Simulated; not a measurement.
# YB2Ru3, r2SCAN: a self-consistent calculation at fixed positions

Program: an electronic-structure code (development build), plane waves with its own PAW datasets. The cell is strained, with displaced atoms. It was generated, and needn't be a real material.

## Input

Lengths are in Å, energies in eV and positions fractional. Keys for the starting density, mixing and convergence are left out.

```yaml
crystal:
  lattice:
    - [5.390721, -0.016718, -0.010403]
    - [-2.709839, 4.695971, -0.010236]
    - [-0.005747, -0.009848, 2.975842]
  atoms:
    - { symbol: "Y", position: [0.996814, 0.971163, 0.934186] }
    - { symbol: B, position: [0.313153, 0.659268, 0.043609] }
    - { symbol: B, position: [0.663471, 0.357309, 0.022853] }
    - { symbol: Ru, position: [0.492222, 0.976382, 0.447275] }
    - { symbol: Ru, position: [0.486456, 0.497867, 0.428767] }
    - { symbol: Ru, position: [0.013719, 0.48926, 0.594536] }
kpoints:
  mp_grid: { grid: [4, 4, 6], shift: [0.0, 0.0, 0.5] }
magnetization:
  spin_polarized: false
scf:
  occupations: { method: fermi_dirac }
  lower_state_search: "off"
hamiltonian:
  pseudopotentials: { kind: paw }
  xc: r2scan
basis:
  ecutwfc: 500
```

## Result

- Free energy: -21846.3012 eV per cell, -3641.0502 eV per atom (its zero depends on the PAW datasets)
- Energy extrapolated to zero smearing: -21846.2444 eV per cell
- Valence electrons: 65
- k-points at the start of the run: 48
- Spin: not polarised

Electrons near each atom are the smooth valence density's integral over a sphere (radii in Å: Y 1.40, B 1.15, Ru 1.40). The spheres may overlap, only waves up to 11 Å⁻¹ are summed, and the values aren't ionic charges.

| Atom | Electrons |
|---|---|
| Y 1 | 9.05 |
| B 2 | 3.85 |
| B 3 | 3.28 |
| Ru 4 | 15.69 |
| Ru 5 | 15.88 |
| Ru 6 | 15.82 |

Long-wave Fourier components of the smooth valence density, as the integral over the cell of the density times exp(-iG·r), in electrons:

| h k l | d, Å | Re | Im |
|---|---|---|---|
| 0 1 0 | 4.688 | -7.87 | 2.45 |
| 1 -1 0 | 4.686 | -7.01 | 2.67 |
| 1 0 0 | 4.661 | -7.06 | -2.84 |
| 0 0 1 | 2.976 | -18.2 | -0.44 |
| 1 -2 0 | 2.711 | -2.19 | -1.35 |
| 1 1 0 | 2.696 | -1.93 | 0.26 |
| 2 -1 0 | 2.695 | -1.70 | 0.14 |
| 0 1 -1 | 2.520 | 8.50 | 1.85 |
| 1 0 -1 | 2.516 | 11.3 | -11.0 |
| 1 -1 -1 | 2.512 | 9.55 | 0.44 |
| 1 -1 1 | 2.512 | 9.95 | -6.49 |
| 0 1 1 | 2.505 | 9.38 | -1.52 |
| 1 0 1 | 2.501 | 10.8 | 14.0 |
| 0 2 0 | 2.344 | 24.4 | 4.66 |

This state isn't known to be the ground state.
